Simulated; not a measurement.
# ScF6P, PBEsol: a self-consistent calculation at fixed positions

Program: an electronic-structure code (development build), plane waves with its own PAW datasets. The cell is a known structure type with other elements put in, then strained and with its atoms displaced. It was generated, and needn't be a real material.

## Input

Lengths are in Å, energies in eV and positions fractional. Keys for the starting density, mixing and convergence are left out.

```yaml
crystal:
  lattice:
    - [0.055231, 3.798563, 3.824732]
    - [3.767812, 0.050134, 3.829829]
    - [3.78954, 3.825387, 0.028406]
  atoms:
    - { symbol: Sc, position: [0.484448, 0.513396, 0.529611] }
    - { symbol: F, position: [0.784108, 0.208493, 0.21912] }
    - { symbol: F, position: [0.197839, 0.779228, 0.226354] }
    - { symbol: F, position: [0.186727, 0.7882, 0.797606] }
    - { symbol: F, position: [0.792755, 0.201983, 0.765422] }
    - { symbol: F, position: [0.22248, 0.251466, 0.741772] }
    - { symbol: F, position: [0.777523, 0.781042, 0.236912] }
    - { symbol: P, position: [0.012682, 0.989138, 0.960514] }
kpoints:
  mp_grid: { grid: [4, 4, 4], shift: [0.5, 0.5, 0.5] }
magnetization:
  spin_polarized: false
scf:
  occupations: { method: fermi_dirac, width: 0.0687 }
  lower_state_search: "off"
hamiltonian:
  pseudopotentials: { kind: paw }
  xc: pbesol
basis:
  ecutwfc: 420
```

## Result

- Free energy: -7653.6597 eV per cell, -956.7075 eV per atom (its zero depends on the PAW datasets)
- Energy extrapolated to zero smearing: -7653.6085 eV per cell
- Valence electrons: 58
- k-points at the start of the run: 32
- Spin: not polarised

Electrons near each atom are the smooth valence density's integral over a sphere (radii in Å: Sc 1.40, F 0.96, P 1.39). The spheres may overlap, only waves up to 11 Å⁻¹ are summed, and the values aren't ionic charges.

| Atom | Electrons |
|---|---|
| Sc 1 | 9.91 |
| F 2 | 6.76 |
| F 3 | 6.80 |
| F 4 | 7.07 |
| F 5 | 6.90 |
| F 6 | 6.78 |
| F 7 | 6.81 |
| P 8 | 10.62 |

Long-wave Fourier components of the smooth valence density, as its integral over the cell times exp(-iG·r), in electrons:

| h k l | d, Å | Re | Im |
|---|---|---|---|
| 1 1 1 | 4.420 | 2.41 | 1.89 |
| 0 0 1 | 4.377 | -0.54 | 1.78 |
| 0 1 0 | 4.343 | 1.91 | 0.76 |
| 1 0 0 | 4.335 | 4.25 | -0.47 |
| 1 1 0 | 3.813 | 22.1 | 3.52 |
| 1 0 1 | 3.786 | 22.5 | 0.36 |
| 0 1 1 | 3.750 | 22.6 | -0.32 |
| 2 1 1 | 2.695 | -1.32 | 0.13 |
| 1 1 2 | 2.692 | -2.45 | -2.59 |
| 1 2 1 | 2.686 | -1.98 | 1.31 |
| 0 1 -1 | 2.679 | -2.42 | 2.39 |
| 1 0 -1 | 2.662 | -1.91 | 0.70 |
| 1 -1 0 | 2.638 | -0.47 | 1.48 |
| 2 2 1 | 2.308 | -5.39 | 2.19 |

This state isn't known to be the ground state.
